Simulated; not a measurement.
# CrNaO2, a composed functional: a self-consistent calculation at fixed positions

Program: an electronic-structure code (development build), plane waves with its own PAW datasets. The cell is a known structure type with other elements put in, at an estimated volume. It was generated, and needn't be a real material.

## Input

Lengths are in Å, energies in eV and positions fractional. Keys for the starting density, mixing and convergence are left out.

```yaml
crystal:
  lattice:
    - [1.517068, 2.627638, 0.0]
    - [-1.517068, 2.627638, 0.0]
    - [0.0, -1.751755, 5.526292]
  atoms:
    - { symbol: Cr, position: [0.5, 0.5, 0.5], spin: 3.0 }
    - { symbol: Na, position: [0.0, 0.0, 0.0] }
    - { symbol: O, position: [0.235, 0.235, 0.705] }
    - { symbol: O, position: [0.765, 0.765, 0.295] }
kpoints:
  mp_grid: { grid: [4, 4, 2], shift: [0, 0, 0] }
magnetization:
  spin_polarized: true
scf:
  occupations: { method: gaussian, width: 0.0447 }
hamiltonian:
  pseudopotentials: { kind: paw }
  xc:
    exchange: pbe
    correlation: pbe
    exx: { coeff: 0.118, omega: 0.134 }
basis:
  ecutwfc: 420
```

## Result

The hybrid ran on the mesh above. Its free energy and density were then corrected to a 7×7×3 mesh, by adding the change that a PBE run showed between the two meshes.

- Free energy: -6001.2390 eV per cell, -1500.3098 eV per atom (its zero depends on the PAW datasets)
- Valence electrons: 35
- k-points at the start of the run: 14
- Spin: collinear
- Total spin moment of the cell: about 3.0 μB

Electrons near each atom are the smooth valence density's integral over a sphere (radii in Å: Cr 1.40, Na 1.40, O 0.95). The spheres may overlap, only waves up to 11 Å⁻¹ are summed, and the values aren't ionic charges. The spin moments are the program's own, from other spheres that don't overlap.

| Atom | Electrons | Spin moment, μB |
|---|---|---|
| Cr 1 | 13.54 | 2.55 |
| Na 2 | 8.47 | 0.00 |
| O 3 | 5.69 | -0.01 |
| O 4 | 5.69 | -0.01 |

Long-wave Fourier components of the smooth valence density, as its integral over the cell times exp(-iG·r), in electrons:

| h k l | d, Å | Re | Im |
|---|---|---|---|
| 0 0 1 | 5.526 | -7.20 | 0.00 |
| 0 0 2 | 2.763 | 7.95 | 0.00 |
| 0 1 0 | 2.595 | -1.36 | 0.00 |
| 1 1 -1 | 2.595 | -1.36 | 0.00 |
| 1 0 0 | 2.595 | -1.36 | 0.00 |
| 0 1 -1 | 2.505 | 6.59 | 0.00 |
| 1 1 0 | 2.505 | 6.59 | 0.00 |
| 1 0 -1 | 2.505 | 6.59 | 0.00 |
| 0 1 1 | 2.219 | 19.5 | 0.00 |
| 1 1 -2 | 2.219 | 19.5 | 0.00 |
| 1 0 1 | 2.219 | 19.5 | 0.00 |
| 0 1 -2 | 2.059 | 1.43 | 0.00 |
| 1 0 -2 | 2.059 | 1.43 | 0.00 |
| 1 1 1 | 2.059 | 1.43 | 0.00 |

This state isn't known to be the ground state.
